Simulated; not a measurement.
# K2Os2O8, r2SCAN: a self-consistent calculation at fixed positions

Program: an electronic-structure code (development build), plane waves with its own PAW datasets. The cell is a known structure type with other elements put in, at an estimated volume. It was generated, and needn't be a real material.

## Input

Lengths are in Å, energies in eV and positions fractional. Keys for the starting density, mixing and convergence are left out.

```yaml
crystal:
  lattice:
    - [0.0, 5.6992188, 0.0]
    - [5.6992188, 0.0, 0.0]
    - [2.8496094, 2.8496094, -6.37545296]
  atoms:
    - { symbol: K, position: [0.125, 0.375, 0.25] }
    - { symbol: K, position: [0.875, 0.625, 0.75] }
    - { symbol: Os, position: [0.375, 0.125, 0.75] }
    - { symbol: Os, position: [0.625, 0.875, 0.25] }
    - { symbol: O, position: [0.4143, 0.2689, 0.9052] }
    - { symbol: O, position: [0.7689, 0.6805, 0.4052] }
    - { symbol: O, position: [0.1805, 0.8259, 0.9052] }
    - { symbol: O, position: [0.3259, 0.9143, 0.4052] }
    - { symbol: O, position: [0.5857, 0.7311, 0.0948] }
    - { symbol: O, position: [0.2311, 0.3195, 0.5948] }
    - { symbol: O, position: [0.8195, 0.1741, 0.0948] }
    - { symbol: O, position: [0.6741, 0.0857, 0.5948] }
kpoints:
  mp_grid: { grid: [4, 4, 3], shift: [0.0, 0.0, 0.5] }
magnetization:
  spin_polarized: false
scf:
  occupations: { method: fermi_dirac }
  lower_state_search: "off"
hamiltonian:
  pseudopotentials: { kind: paw }
  xc: r2scan
basis:
  ecutwfc: 500
```

## Result

- Free energy: -30424.6512 eV per cell, -2535.3876 eV per atom (its zero depends on the PAW datasets)
- Energy extrapolated to zero smearing: -30424.4729 eV per cell
- Valence electrons: 98
- k-points at the start of the run: 26
- Spin: not polarised

Electrons near each atom are the smooth valence density's integral over a sphere (radii in Å: K 1.40, Os 1.40, O 0.95). The spheres may overlap, only waves up to 11 Å⁻¹ are summed, and the values aren't ionic charges.

| Atom | Electrons |
|---|---|
| K 1 | 7.83 |
| K 2 | 7.83 |
| Os 3 | 16.68 |
| Os 4 | 16.68 |
| O 5 | 5.74 |
| O 6 | 5.74 |
| O 7 | 5.74 |
| O 8 | 5.74 |
| O 9 | 5.74 |
| O 10 | 5.74 |
| O 11 | 5.74 |
| O 12 | 5.74 |

Long-wave Fourier components of the smooth valence density, as its integral over the cell times exp(-iG·r), in electrons:

| h k l | d, Å | Re | Im |
|---|---|---|---|
| 0 1 0 | 5.203 | 16.3 | 0.00 |
| 1 0 0 | 5.203 | -16.3 | 0.00 |
| 0 1 1 | 5.203 | 16.3 | 0.00 |
| 1 0 1 | 5.203 | 16.3 | 0.00 |
| 0 1 -1 | 3.407 | -14.8 | 0.00 |
| 1 0 -1 | 3.407 | -14.8 | 0.00 |
| 0 1 2 | 3.407 | -14.8 | 0.00 |
| 1 0 2 | 3.407 | 14.8 | 0.00 |
| 1 1 0 | 3.406 | -33.6 | 0.00 |
| 1 -1 1 | 3.406 | 33.6 | 0.00 |
| 1 -1 -1 | 3.406 | -33.6 | 0.00 |
| 1 1 2 | 3.406 | 33.6 | 0.00 |
| 0 0 2 | 3.188 | -15.5 | 0.00 |
| 0 2 1 | 2.850 | 12.0 | 0.00 |

This state isn't known to be the ground state.
